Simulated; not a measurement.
# ClF, a composed functional: a self-consistent calculation at fixed positions

Program: an electronic-structure code (development build), plane waves with its own PAW datasets. The system is an isolated atom, molecule or cluster in a periodic box.

## Input

Lengths are in Å, energies in eV and positions fractional. Keys for the starting density, mixing and convergence are left out.

```yaml
crystal:
  lattice:
    - [13.266089, 0.0, 0.0]
    - [0.0, 13.266089, 0.0]
    - [0.0, 0.0, 13.266089]
  atoms:
    - { symbol: Cl, position: [0.5, 0.5, 0.402126385], spin: 2.0 }
    - { symbol: F, position: [0.5, 0.5, 0.597873615] }
kpoints:
  mp_grid: { grid: [1, 1, 1], shift: [0.0, 0.0, 0.0] }
magnetization:
  spin_polarized: true
scf:
  occupations: { method: fermi_dirac }
hamiltonian:
  pseudopotentials: { kind: paw }
  xc: { exchange: { b88: 0.65, rpw86: 0.35 }, correlation: lda }
basis:
  ecutwfc: 420
```

## Result

- Free energy: -1922.6586 eV per cell, -961.3293 eV per atom (its zero depends on the PAW datasets)
- Energy extrapolated to zero smearing: -1922.5816 eV per cell
- Valence electrons: 14
- k-points at the start of the run: 1
- Spin: collinear
- Total spin moment of the cell: about 2.0 μB

Electrons near each atom are the smooth valence density's integral over a sphere (radii in Å: Cl 1.28, F 0.96). The spheres may overlap, only waves up to 11 Å⁻¹ are summed, and the values aren't ionic charges. The spin moments are the program's own, from other spheres that don't overlap.

| Atom | Electrons | Spin moment, μB |
|---|---|---|
| Cl 1 | 5.73 | 0.96 |
| F 2 | 6.34 | 0.80 |

Long-wave Fourier components of the smooth valence density, as its integral over the cell times exp(-iG·r), in electrons:

| h k l | d, Å | Re | Im |
|---|---|---|---|
| 0 0 1 | 13.266 | -11.1 | 0.27 |
| 0 1 0 | 13.266 | -13.6 | 0.00 |
| 1 0 0 | 13.266 | -13.6 | 0.00 |
| 0 1 1 | 9.380 | 10.8 | -0.34 |
| 0 1 -1 | 9.380 | 10.8 | 0.34 |
| 1 0 1 | 9.380 | 10.8 | -0.34 |
| 1 0 -1 | 9.380 | 10.8 | 0.34 |
| 1 1 0 | 9.380 | 13.3 | 0.00 |
| 1 -1 0 | 9.380 | 13.3 | 0.00 |
| 1 1 1 | 7.659 | -10.6 | 0.41 |
| 1 1 -1 | 7.659 | -10.6 | -0.41 |
| 1 -1 1 | 7.659 | -10.6 | 0.41 |
| 1 -1 -1 | 7.659 | -10.6 | -0.41 |
| 0 0 2 | 6.633 | 4.23 | -0.79 |

This state isn't known to be the ground state.
